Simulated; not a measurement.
# Zn2Fe4O8, PBE +U: a self-consistent calculation at fixed positions

Program: an electronic-structure code (development build), plane waves with its own PAW datasets. The cell is a known structure type with other elements put in, at an estimated volume. It was generated, and needn't be a real material.

## Input

Lengths are in Å, energies in eV and positions fractional. Keys for the starting density, mixing and convergence are left out.

```yaml
crystal:
  lattice:
    - [0.0, 3.94517462, 3.94517462]
    - [3.94517462, 0.0, 3.94517462]
    - [3.94517462, 3.94517462, 0.0]
  atoms:
    - { symbol: Zn, position: [0.125, 0.125, 0.125] }
    - { symbol: Zn, position: [0.875, 0.875, 0.875] }
    - { symbol: Fe, position: [0.5, 0.5, 0.5] }
    - { symbol: Fe, position: [0.0, 0.5, 0.5] }
    - { symbol: Fe, position: [0.5, 0.5, 0.0] }
    - { symbol: Fe, position: [0.5, 0.0, 0.5] }
    - { symbol: O, position: [0.2635, 0.2635, 0.2635] }
    - { symbol: O, position: [0.2905, 0.7365, 0.7365] }
    - { symbol: O, position: [0.2635, 0.2635, 0.7095] }
    - { symbol: O, position: [0.7365, 0.2905, 0.7365] }
    - { symbol: O, position: [0.7095, 0.2635, 0.2635] }
    - { symbol: O, position: [0.7365, 0.7365, 0.7365] }
    - { symbol: O, position: [0.2635, 0.7095, 0.2635] }
    - { symbol: O, position: [0.7365, 0.7365, 0.2905] }
kpoints:
  mp_grid: { grid: [4, 4, 4], shift: [0.0, 0.0, 0.0] }
magnetization:
  spin_polarized: true
scf:
  occupations: { method: fermi_dirac }
hamiltonian:
  pseudopotentials: { kind: paw }
  xc: pbe
  hubbard:
    projectors: all-electron-ortho-atomic
    sites: [{ species: Fe, l: d, u_eff: 1.69 }]
basis:
  ecutwfc: 420
```

## Result

- Free energy: -29092.0147 eV per cell, -2078.0010 eV per atom (its zero depends on the PAW datasets)
- Energy extrapolated to zero smearing: -29092.0100 eV per cell
- Valence electrons: 136
- k-points at the start of the run: 36 (the crystal's symmetry wasn't imposed)
- Spin: collinear
- Total spin moment of the cell: about 4.0 μB

Electrons near each atom are the smooth valence density's integral over a sphere (radii in Å: Zn 1.40, Fe 1.40, O 0.95). The spheres may overlap, only waves up to 11 Å⁻¹ are summed, and the values aren't ionic charges. The spin moments are the program's own, from other spheres that don't overlap.

| Atom | Electrons | Spin moment, μB |
|---|---|---|
| Zn 1 | 12.31 | 0.00 |
| Zn 2 | 12.31 | 0.00 |
| Fe 3 | 17.54 | 0.88 |
| Fe 4 | 17.54 | 0.88 |
| Fe 5 | 17.54 | 0.88 |
| Fe 6 | 17.54 | 0.88 |
| O 7 | 5.86 | 0.00 |
| O 8 | 5.86 | 0.00 |
| O 9 | 5.86 | 0.00 |
| O 10 | 5.86 | 0.00 |
| O 11 | 5.86 | 0.00 |
| O 12 | 5.86 | 0.00 |
| O 13 | 5.86 | 0.00 |
| O 14 | 5.86 | 0.00 |

Long-wave Fourier components of the smooth valence density, as its integral over the cell times exp(-iG·r), in electrons:

| h k l | d, Å | Re | Im |
|---|---|---|---|
| 0 0 1 | 4.556 | -18.3 | 0.00 |
| 0 1 0 | 4.556 | -18.3 | 0.00 |
| 1 0 0 | 4.556 | -18.3 | 0.00 |
| 1 1 1 | 4.556 | 18.3 | 0.00 |
| 0 1 -1 | 2.790 | 17.2 | 0.00 |
| 1 0 -1 | 2.790 | 17.1 | 0.00 |
| 1 1 2 | 2.790 | -17.1 | 0.00 |
| 1 2 1 | 2.790 | -17.1 | 0.00 |
| 1 -1 0 | 2.790 | 17.1 | 0.00 |
| 2 1 1 | 2.790 | -17.2 | 0.00 |
| 1 1 -1 | 2.379 | 28.6 | 0.00 |
| 1 2 0 | 2.379 | -28.6 | 0.00 |
| 2 1 0 | 2.379 | -28.6 | 0.00 |
| 2 2 1 | 2.379 | -28.6 | 0.00 |

This state isn't known to be the ground state.
